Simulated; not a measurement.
# Ag3VF4, a composed functional: a self-consistent calculation at fixed positions

Program: an electronic-structure code (development build), plane waves with its own PAW datasets. The cell is a known structure type with other elements put in, at an estimated volume. It was generated, and needn't be a real material.

## Input

Lengths are in Å, energies in eV and positions fractional. Keys for the starting density, mixing and convergence are left out.

```yaml
crystal:
  lattice:
    - [0.0, 5.151481, 0.0]
    - [5.151481, 0.0, 0.0]
    - [2.575741, 2.575741, -5.031526]
  atoms:
    - { symbol: Ag, position: [0.5, 0.5, 0.0] }
    - { symbol: V, position: [0.0, 0.0, 0.0] }
    - { symbol: Ag, position: [0.25, 0.75, 0.5] }
    - { symbol: Ag, position: [0.75, 0.25, 0.5] }
    - { symbol: F, position: [0.0989, 0.7005, 0.2006] }
    - { symbol: F, position: [0.2995, 0.2995, 0.7994] }
    - { symbol: F, position: [0.7005, 0.0989, 0.2006] }
    - { symbol: F, position: [0.9011, 0.9011, 0.7994] }
kpoints:
  mp_grid: { grid: [4, 4, 4], shift: [0.0, 0.0, 0.0] }
magnetization:
  spin_polarized: false
scf:
  occupations: { method: fermi_dirac }
  lower_state_search: "off"
hamiltonian:
  pseudopotentials: { kind: paw }
  xc:
    exchange: { pbe: { weight: 1.0, kappa: 0.864, mu: 0.1047 } }
    correlation: lda
basis:
  ecutwfc: 420
```

## Result

- Free energy: -28774.0690 eV per cell, -3596.7586 eV per atom (its zero depends on the PAW datasets)
- Energy extrapolated to zero smearing: -28773.9244 eV per cell
- Valence electrons: 98
- k-points at the start of the run: 13
- Spin: not polarised

Electrons near each atom are the smooth valence density's integral over a sphere (radii in Å: Ag 1.40, V 1.40, F 0.96). The spheres may overlap, only waves up to 11 Å⁻¹ are summed, and the values aren't ionic charges.

| Atom | Electrons |
|---|---|
| Ag 1 | 17.88 |
| V 2 | 14.02 |
| Ag 3 | 17.88 |
| Ag 4 | 17.88 |
| F 5 | 6.75 |
| F 6 | 6.75 |
| F 7 | 6.75 |
| F 8 | 6.75 |

Long-wave Fourier components of the smooth valence density, as its integral over the cell times exp(-iG·r), in electrons:

| h k l | d, Å | Re | Im |
|---|---|---|---|
| 0 0 1 | 5.032 | 2.19 | 0.00 |
| 0 1 1 | 4.586 | 0.89 | 0.00 |
| 1 0 1 | 4.586 | 0.89 | 0.00 |
| 0 1 0 | 4.586 | 0.89 | 0.00 |
| 1 0 0 | 4.586 | 0.89 | 0.00 |
| 1 1 1 | 3.643 | -2.62 | 0.00 |
| 1 -1 0 | 3.643 | -2.62 | 0.00 |
| 1 1 2 | 2.951 | 46.4 | -18.5 |
| 1 -1 1 | 2.951 | 46.4 | 18.5 |
| 1 -1 -1 | 2.951 | 46.4 | -18.5 |
| 1 1 0 | 2.951 | 46.4 | 18.5 |
| 0 1 2 | 2.811 | -6.19 | 0.00 |
| 1 0 2 | 2.811 | -6.19 | 0.00 |
| 0 1 -1 | 2.811 | -6.19 | 0.00 |

This state isn't known to be the ground state.
